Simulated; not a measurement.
# Nd2Mg4, a composed functional: a self-consistent calculation at fixed positions

Program: an electronic-structure code (development build), plane waves with its own PAW datasets. The cell is a known structure type with other elements put in, at an estimated volume. It was generated, and needn't be a real material.

## Input

Lengths are in Å, energies in eV and positions fractional. Keys for the starting density, mixing and convergence are left out.

```yaml
crystal:
  lattice:
    - [0.0, 4.331914, 4.331914]
    - [4.331914, 0.0, 4.331914]
    - [4.331914, 4.331914, 0.0]
  atoms:
    - { symbol: Nd, position: [0.0, 0.0, 0.0] }
    - { symbol: Nd, position: [0.25, 0.25, 0.25] }
    - { symbol: Mg, position: [0.625, 0.625, 0.625] }
    - { symbol: Mg, position: [0.125, 0.625, 0.625] }
    - { symbol: Mg, position: [0.625, 0.625, 0.125] }
    - { symbol: Mg, position: [0.625, 0.125, 0.625] }
kpoints:
  mp_grid: { grid: [2, 2, 2], shift: [0, 0, 0] }
magnetization:
  spin_polarized: false
scf:
  occupations: { method: fermi_dirac, width: 0.045 }
hamiltonian:
  pseudopotentials: { kind: paw }
  xc:
    exchange: pbe
    correlation: pbe
    exx: { coeff: 0.482, omega: 0.198 }
basis:
  ecutwfc: 420
```

## Result

The hybrid ran on the mesh above. Its free energy and density were then corrected to a 4×4×4 mesh, by adding the change that a PBE run showed between the two meshes.

- Free energy: -22362.5657 eV per cell, -3727.0943 eV per atom (its zero depends on the PAW datasets)
- Valence electrons: 68
- Spin: not polarised

Electrons near each atom are the smooth valence density's integral over a sphere (radii in Å: Nd 1.40, Mg 1.40). The spheres may overlap, only waves up to 11 Å⁻¹ are summed, and the values aren't ionic charges.

| Atom | Electrons |
|---|---|
| Nd 1 | 11.55 |
| Nd 2 | 11.55 |
| Mg 3 | 8.95 |
| Mg 4 | 8.95 |
| Mg 5 | 8.95 |
| Mg 6 | 8.95 |

Long-wave Fourier components of the smooth valence density, as its integral over the cell times exp(-iG·r), in electrons:

| h k l | d, Å | Re | Im |
|---|---|---|---|
| 0 0 1 | 5.002 | -1.90 | 1.90 |
| 0 1 0 | 5.002 | -1.90 | 1.90 |
| 1 0 0 | 5.002 | -1.90 | 1.90 |
| 1 1 1 | 5.002 | -1.90 | -1.90 |
| 0 1 -1 | 3.063 | 13.5 | -0.01 |
| 1 0 -1 | 3.063 | 13.6 | 0.00 |
| 1 1 2 | 3.063 | 13.5 | 0.01 |
| 1 2 1 | 3.063 | 13.6 | 0.00 |
| 1 -1 0 | 3.063 | 13.5 | 0.01 |
| 2 1 1 | 3.063 | 13.5 | 0.01 |
| 0 1 2 | 2.612 | 14.9 | 14.9 |
| 0 2 1 | 2.612 | 14.9 | 14.9 |
| 1 0 2 | 2.612 | 14.9 | 14.9 |
| 1 1 -1 | 2.612 | 14.9 | -14.9 |

This state isn't known to be the ground state.
